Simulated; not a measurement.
# K4Zr, r2SCAN: a self-consistent calculation at fixed positions

Program: an electronic-structure code (development build), plane waves with its own PAW datasets. The cell is a crystal's, with a point defect. It was generated, and needn't be a real material.

## Input

Lengths are in Å, energies in eV and positions fractional. Keys for the starting density, mixing and convergence are left out.

```yaml
crystal:
  lattice:
    - [3.403362, 5.84071, 0.001366]
    - [3.294798, -5.777967, -0.042168]
    - [0.043027, -0.026532, -7.161762]
  atoms:
    - { symbol: K, position: [0.65318, 0.296608, 0.712398] }
    - { symbol: K, position: [0.357977, 0.670782, 0.266994] }
    - { symbol: Zr, position: [0.318906, 0.678325, 0.774696] }
    - { symbol: K, position: [0.046099, 0.038656, 0.971037] }
    - { symbol: K, position: [0.896727, 0.973598, 0.459432] }
kpoints:
  mp_grid: { grid: [3, 3, 3], shift: [0.0, 0.5, 0.0] }
magnetization:
  spin_polarized: false
scf:
  occupations: { method: cold, width: 0.0862 }
  lower_state_search: "off"
hamiltonian:
  pseudopotentials: { kind: paw }
  xc: r2scan
basis:
  ecutwfc: 500
```

## Result

- Free energy: -10359.4553 eV per cell, -2071.8911 eV per atom (its zero depends on the PAW datasets)
- Energy extrapolated to zero smearing: -10359.4593 eV per cell
- Valence electrons: 48
- k-points at the start of the run: 14
- Spin: not polarised

Electrons near each atom are the smooth valence density's integral over a sphere (radii in Å: K 1.40, Zr 1.40). The spheres may overlap, only waves up to 11 Å⁻¹ are summed, and the values aren't ionic charges.

| Atom | Electrons |
|---|---|
| K 1 | 7.83 |
| K 2 | 7.84 |
| Zr 3 | 9.80 |
| K 4 | 7.83 |
| K 5 | 7.82 |

Long-wave Fourier components of the smooth valence density, as its integral over the cell times exp(-iG·r), in electrons:

| h k l | d, Å | Re | Im |
|---|---|---|---|
| 0 0 1 | 7.161 | -0.92 | 9.65 |
| 1 0 0 | 5.850 | -0.03 | -6.07 |
| 1 -1 0 | 5.808 | 0.23 | 11.5 |
| 0 1 0 | 5.755 | 4.49 | 7.44 |
| 1 0 1 | 4.545 | 0.46 | -10.7 |
| 1 -1 -1 | 4.528 | -4.25 | 5.15 |
| 0 1 1 | 4.518 | 5.17 | -3.32 |
| 1 0 -1 | 4.515 | 3.38 | -4.28 |
| 1 -1 1 | 4.494 | 6.68 | -8.53 |
| 0 1 -1 | 4.455 | -4.76 | 2.07 |
| 0 0 2 | 3.581 | -6.79 | 5.43 |
| 2 -1 0 | 3.380 | 24.8 | 2.89 |
| 1 1 0 | 3.349 | 25.5 | 1.98 |
| 1 -2 0 | 3.325 | 27.5 | 1.74 |

This state isn't known to be the ground state.
